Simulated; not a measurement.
# Ti5Se8Ag, PBE: a self-consistent calculation at fixed positions

Program: an electronic-structure code (development build), plane waves with its own PAW datasets. The cell is a known structure type with other elements put in, then strained and with its atoms displaced. It was generated, and needn't be a real material.

## Input

Lengths are in Å, energies in eV and positions fractional. Keys for the starting density, mixing and convergence are left out.

```yaml
crystal:
  lattice:
    - [-0.024054, 3.591468, -0.043976]
    - [9.184129, -1.858742, 0.064927]
    - [2.131924, 0.093452, -8.712647]
  atoms:
    - { symbol: Ti, position: [0.142521, 0.289561, 0.501765] }
    - { symbol: Ti, position: [0.770589, 0.69968, 0.505608] }
    - { symbol: Ti, position: [0.867228, 0.61766, 0.832147] }
    - { symbol: Ti, position: [0.221197, 0.412642, 0.141721] }
    - { symbol: Se, position: [0.74897, 0.324598, 0.003774] }
    - { symbol: Se, position: [0.322474, 0.670804, 0.016749] }
    - { symbol: Se, position: [0.95434, 0.870316, 0.668569] }
    - { symbol: Se, position: [0.090429, 0.119419, 0.337122] }
    - { symbol: Ti, position: [0.472807, 0.991287, 0.5045] }
    - { symbol: Se, position: [0.332004, 0.513753, 0.65072] }
    - { symbol: Se, position: [0.735623, 0.505655, 0.331671] }
    - { symbol: Se, position: [0.567054, 0.171142, 0.67909] }
    - { symbol: Se, position: [0.394648, 0.854283, 0.307951] }
    - { symbol: Ag, position: [0.974858, 0.004902, 0.99366] }
kpoints:
  mp_grid: { grid: [5, 2, 2], shift: [0.5, 0.5, 0.0] }
magnetization:
  spin_polarized: false
scf:
  occupations: { method: fermi_dirac }
  lower_state_search: "off"
hamiltonian:
  pseudopotentials: { kind: paw }
  xc: pbe
basis:
  ecutwfc: 420
```

## Result

- Free energy: -63852.7032 eV per cell, -4560.9074 eV per atom (its zero depends on the PAW datasets)
- Energy extrapolated to zero smearing: -63852.5415 eV per cell
- Valence electrons: 207
- k-points at the start of the run: 10
- Spin: not polarised

Electrons near each atom are the smooth valence density's integral over a sphere (radii in Å: Ti 1.40, Se 1.40, Ag 1.40). The spheres may overlap, only waves up to 11 Å⁻¹ are summed, and the values aren't ionic charges.

| Atom | Electrons |
|---|---|
| Ti 1 | 11.01 |
| Ti 2 | 11.20 |
| Ti 3 | 10.94 |
| Ti 4 | 11.11 |
| Se 5 | 15.19 |
| Se 6 | 15.17 |
| Se 7 | 15.46 |
| Se 8 | 15.32 |
| Ti 9 | 11.50 |
| Se 10 | 15.28 |
| Se 11 | 15.09 |
| Se 12 | 15.17 |
| Se 13 | 15.10 |
| Ag 14 | 17.73 |

Long-wave Fourier components of the smooth valence density, as its integral over the cell times exp(-iG·r), in electrons:

| h k l | d, Å | Re | Im |
|---|---|---|---|
| 0 1 0 | 8.918 | -1.23 | 2.58 |
| 0 0 1 | 8.721 | -16.2 | -0.51 |
| 0 1 1 | 7.121 | -17.3 | -0.31 |
| 0 1 -1 | 5.614 | -5.76 | -1.10 |
| 0 2 0 | 4.459 | 14.8 | -3.94 |
| 0 2 1 | 4.409 | 14.0 | -5.06 |
| 0 0 2 | 4.360 | 20.4 | -6.83 |
| 0 1 2 | 4.337 | -2.26 | 2.16 |
| 0 2 -1 | 3.641 | -12.5 | 7.89 |
| 0 1 -2 | 3.600 | 9.89 | -10.7 |
| 0 2 2 | 3.561 | 6.59 | 3.00 |
| 1 -1 0 | 3.533 | 10.8 | -0.72 |
| 1 0 0 | 3.507 | 7.63 | -2.21 |
| 1 0 1 | 3.335 | 1.82 | 4.44 |

This state isn't known to be the ground state.
